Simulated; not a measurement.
# ScC, PBEsol: a self-consistent calculation at fixed positions

Program: an electronic-structure code (development build), plane waves with its own PAW datasets. The cell is a known structure type with other elements put in, at an estimated volume. It was generated, and needn't be a real material.

## Input

Lengths are in Å, energies in eV and positions fractional. Keys for the starting density, mixing and convergence are left out.

```yaml
crystal:
  lattice:
    - [0.0, 2.310034, 2.310034]
    - [2.310034, 0.0, 2.310034]
    - [2.310034, 2.310034, 0.0]
  atoms:
    - { symbol: Sc, position: [0.0, 0.0, 0.0] }
    - { symbol: C, position: [0.5, 0.5, 0.5] }
kpoints:
  mp_grid: { grid: [7, 7, 7], shift: [0.0, 0.0, 0.0] }
magnetization:
  spin_polarized: false
scf:
  occupations: { method: fermi_dirac }
  lower_state_search: "off"
hamiltonian:
  pseudopotentials: { kind: paw }
  xc: pbesol
basis:
  ecutwfc: 420
```

## Result

- Free energy: -2358.4810 eV per cell, -1179.2405 eV per atom (its zero depends on the PAW datasets)
- Energy extrapolated to zero smearing: -2358.4626 eV per cell
- Valence electrons: 15
- k-points at the start of the run: 20
- Spin: not polarised

Electrons near each atom are the smooth valence density's integral over a sphere (radii in Å: Sc 1.40, C 1.06). The spheres may overlap, only waves up to 11 Å⁻¹ are summed, and the values aren't ionic charges.

| Atom | Electrons |
|---|---|
| Sc 1 | 9.98 |
| C 2 | 3.65 |

Long-wave Fourier components of the smooth valence density, as its integral over the cell times exp(-iG·r), in electrons:

| h k l | d, Å | Re | Im |
|---|---|---|---|
| 0 0 1 | 2.667 | 3.66 | 0.00 |
| 0 1 0 | 2.667 | 3.66 | 0.00 |
| 1 0 0 | 2.667 | 3.66 | 0.00 |
| 1 1 1 | 2.667 | 3.66 | 0.00 |
| 0 1 1 | 2.310 | 6.51 | 0.00 |
| 1 0 1 | 2.310 | 6.51 | 0.00 |
| 1 1 0 | 2.310 | 6.51 | 0.00 |
| 1 2 1 | 1.633 | 3.47 | 0.00 |
| 2 1 1 | 1.633 | 3.47 | 0.00 |
| 0 1 -1 | 1.633 | 3.47 | 0.00 |
| 1 0 -1 | 1.633 | 3.47 | 0.00 |
| 1 1 2 | 1.633 | 3.47 | 0.00 |
| 1 -1 0 | 1.633 | 3.47 | 0.00 |
| 0 1 2 | 1.393 | 1.69 | 0.00 |

This state isn't known to be the ground state.
